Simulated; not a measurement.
# CdVO3, PBE +U: a self-consistent calculation at fixed positions

Program: an electronic-structure code (development build), plane waves with its own PAW datasets. The cell is a known structure type with other elements put in, then strained and with its atoms displaced. It was generated, and needn't be a real material.

## Input

Lengths are in Å, energies in eV and positions fractional. Keys for the starting density, mixing and convergence are left out.

```yaml
crystal:
  lattice:
    - [3.743162, -0.015517, 0.001819]
    - [-0.015517, 3.75502, 0.017288]
    - [0.002244, 0.021334, 4.655425]
  atoms:
    - { symbol: Cd, position: [0.949012, 0.038508, 0.980148] }
    - { symbol: V, position: [0.542625, 0.515501, 0.572944], spin: 2.0 }
    - { symbol: O, position: [0.57833, 0.471232, 0.219414] }
    - { symbol: O, position: [0.45719, 0.056787, 0.664019] }
    - { symbol: O, position: [0.023161, 0.506713, 0.65614] }
kpoints:
  mp_grid: { grid: [5, 5, 4], shift: [0.5, 0.5, 0.0] }
magnetization:
  spin_polarized: true
scf:
  occupations: { method: fermi_dirac, width: 0.0149 }
  lower_state_search: "off"
hamiltonian:
  pseudopotentials: { kind: paw }
  xc: pbe
  hubbard:
    projectors: all-electron-ortho-atomic
    sites:
      - { species: V, l: d, u_eff: 6.16 }
      - { species: O, l: p, u_eff: 2.31 }
basis:
  ecutwfc: 420
```

## Result

- Free energy: -12861.4718 eV per cell, -2572.2944 eV per atom (its zero depends on the PAW datasets)
- Energy extrapolated to zero smearing: -12861.4718 eV per cell
- Valence electrons: 51
- k-points at the start of the run: 51
- Spin: collinear
- Total spin moment of the cell: about 1.0 μB

Electrons near each atom are the smooth valence density's integral over a sphere (radii in Å: Cd 1.40, V 1.40, O 0.95). The spheres may overlap, only waves up to 11 Å⁻¹ are summed, and the values aren't ionic charges. The spin moments are the program's own, from other spheres that don't overlap.

| Atom | Electrons | Spin moment, μB |
|---|---|---|
| Cd 1 | 18.49 | 0.01 |
| V 2 | 13.79 | 0.73 |
| O 3 | 5.75 | -0.06 |
| O 4 | 5.78 | -0.01 |
| O 5 | 5.79 | 0.00 |

Long-wave Fourier components of the smooth valence density, as the integral over the cell of the density times exp(-iG·r), in electrons:

| h k l | d, Å | Re | Im |
|---|---|---|---|
| 0 0 1 | 4.655 | 2.34 | 10.5 |
| 0 1 0 | 3.755 | 0.23 | -5.25 |
| 1 0 0 | 3.743 | 1.18 | 7.55 |
| 0 1 1 | 2.936 | 19.9 | -0.93 |
| 1 0 1 | 2.918 | 20.5 | 5.73 |
| 1 0 -1 | 2.916 | 16.2 | 1.52 |
| 0 1 -1 | 2.910 | 18.8 | -5.64 |
| 1 -1 0 | 2.662 | 13.4 | 0.70 |
| 1 1 0 | 2.640 | 14.8 | -1.76 |
| 0 0 2 | 2.328 | 8.21 | -10.6 |
| 1 -1 -1 | 2.317 | 8.32 | 11.7 |
| 1 -1 1 | 2.305 | 6.54 | 2.91 |
| 1 1 1 | 2.304 | 8.74 | -3.20 |
| 1 1 -1 | 2.289 | 10.7 | 7.60 |

This state isn't known to be the ground state.
